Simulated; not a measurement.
# BAgRh3, PBEsol: a self-consistent calculation at fixed positions

Program: an electronic-structure code (development build), plane waves with its own PAW datasets. The cell is a known structure type with other elements put in, then strained and with its atoms displaced. It was generated, and needn't be a real material.

## Input

Lengths are in Å, energies in eV and positions fractional. Keys for the starting density, mixing and convergence are left out.

```yaml
crystal:
  lattice:
    - [4.05882, -0.030734, -0.040839]
    - [-0.030734, 3.838841, -0.077216]
    - [-0.040839, -0.077216, 4.148423]
  atoms:
    - { symbol: B, position: [0.503684, 0.466761, 0.469583] }
    - { symbol: Ag, position: [0.985331, 0.994473, 0.963394] }
    - { symbol: Rh, position: [0.98608, 0.487938, 0.531472] }
    - { symbol: Rh, position: [0.522035, 0.002278, 0.515702] }
    - { symbol: Rh, position: [0.507856, 0.497238, 0.039772] }
kpoints:
  mp_grid: { grid: [5, 5, 4], shift: [0.5, 0.5, 0.5] }
magnetization:
  spin_polarized: false
scf:
  occupations: { method: fermi_dirac }
  lower_state_search: "off"
hamiltonian:
  pseudopotentials: { kind: paw }
  xc: pbesol
basis:
  ecutwfc: 420
```

## Result

- Free energy: -26689.5659 eV per cell, -5337.9132 eV per atom (its zero depends on the PAW datasets)
- Energy extrapolated to zero smearing: -26689.4793 eV per cell
- Valence electrons: 73
- k-points at the start of the run: 50
- Spin: not polarised

Electrons near each atom are the smooth valence density's integral over a sphere (radii in Å: B 1.15, Ag 1.40, Rh 1.40). The spheres may overlap, only waves up to 11 Å⁻¹ are summed, and the values aren't ionic charges.

| Atom | Electrons |
|---|---|
| B 1 | 4.36 |
| Ag 2 | 18.29 |
| Rh 3 | 16.57 |
| Rh 4 | 16.78 |
| Rh 5 | 16.60 |

Long-wave Fourier components of the smooth valence density, as its integral over the cell times exp(-iG·r), in electrons:

| h k l | d, Å | Re | Im |
|---|---|---|---|
| 0 0 1 | 4.145 | -0.44 | 3.65 |
| 1 0 0 | 4.058 | 0.07 | 5.02 |
| 0 1 0 | 3.836 | 0.21 | -1.27 |
| 1 0 -1 | 2.930 | 3.74 | -7.53 |
| 0 1 -1 | 2.872 | 2.99 | -3.18 |
| 1 0 1 | 2.871 | 2.80 | 5.88 |
| 1 -1 0 | 2.811 | 3.15 | 0.79 |
| 1 1 0 | 2.765 | 3.25 | 1.32 |
| 0 1 1 | 2.763 | 2.86 | 5.88 |
| 1 1 -1 | 2.346 | 33.3 | 3.28 |
| 1 -1 1 | 2.342 | 32.8 | -3.03 |
| 1 -1 -1 | 2.311 | 33.1 | 1.71 |
| 1 1 1 | 2.257 | 31.5 | -1.41 |
| 0 0 2 | 2.073 | 27.9 | -3.32 |

This state isn't known to be the ground state.
